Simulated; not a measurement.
# Ge2Se2Zr2, PBEsol: a self-consistent calculation at fixed positions

Program: an electronic-structure code (development build), plane waves with its own PAW datasets. The cell is a known structure type with other elements put in, then strained and with its atoms displaced. It was generated, and needn't be a real material.

## Input

Lengths are in Å, energies in eV and positions fractional. Keys for the starting density, mixing and convergence are left out.

```yaml
crystal:
  lattice:
    - [3.660014, 0.064143, 0.036397]
    - [0.064143, 3.717365, -0.004143]
    - [0.083962, -0.009558, 8.6641]
  atoms:
    - { symbol: Ge, position: [0.978347, 0.993487, 0.99218] }
    - { symbol: Ge, position: [0.499346, 0.521951, 0.998014] }
    - { symbol: Se, position: [0.498764, 0.028026, 0.632473] }
    - { symbol: Se, position: [0.983248, 0.490822, 0.370813] }
    - { symbol: Zr, position: [0.493681, 0.996723, 0.257094] }
    - { symbol: Zr, position: [0.980634, 0.504959, 0.734107] }
kpoints:
  mp_grid: { grid: [5, 5, 2], shift: [0.5, 0.0, 0.0] }
magnetization:
  spin_polarized: false
scf:
  occupations: { method: fermi_dirac }
  lower_state_search: "off"
hamiltonian:
  pseudopotentials: { kind: paw }
  xc: pbesol
basis:
  ecutwfc: 420
```

## Result

- Free energy: -27619.1779 eV per cell, -4603.1963 eV per atom (its zero depends on the PAW datasets)
- Energy extrapolated to zero smearing: -27619.1570 eV per cell
- Valence electrons: 84
- k-points at the start of the run: 26
- Spin: not polarised

Electrons near each atom are the smooth valence density's integral over a sphere (radii in Å: Ge 1.40, Se 1.40, Zr 1.40). The spheres may overlap, only waves up to 11 Å⁻¹ are summed, and the values aren't ionic charges.

| Atom | Electrons |
|---|---|
| Ge 1 | 13.19 |
| Ge 2 | 13.19 |
| Se 3 | 15.16 |
| Se 4 | 15.14 |
| Zr 5 | 9.98 |
| Zr 6 | 10.04 |

Long-wave Fourier components of the smooth valence density, as its integral over the cell times exp(-iG·r), in electrons:

| h k l | d, Å | Re | Im |
|---|---|---|---|
| 0 0 1 | 8.663 | 4.32 | 0.99 |
| 0 0 2 | 4.331 | 4.70 | 0.55 |
| 0 1 0 | 3.716 | -0.08 | -0.57 |
| 1 0 0 | 3.658 | -0.21 | 3.21 |
| 0 1 -1 | 3.418 | -0.20 | -0.32 |
| 0 1 1 | 3.411 | 1.67 | 7.72 |
| 1 0 1 | 3.394 | -0.79 | -2.95 |
| 1 0 -1 | 3.346 | -0.41 | 4.02 |
| 0 0 3 | 2.888 | 37.5 | 1.40 |
| 0 1 -2 | 2.824 | 0.83 | 20.1 |
| 1 0 2 | 2.822 | -0.74 | 20.7 |
| 0 1 2 | 2.816 | -1.73 | -16.9 |
| 1 0 -2 | 2.768 | 1.55 | -19.0 |
| 1 1 0 | 2.653 | -12.0 | -0.33 |

This state isn't known to be the ground state.
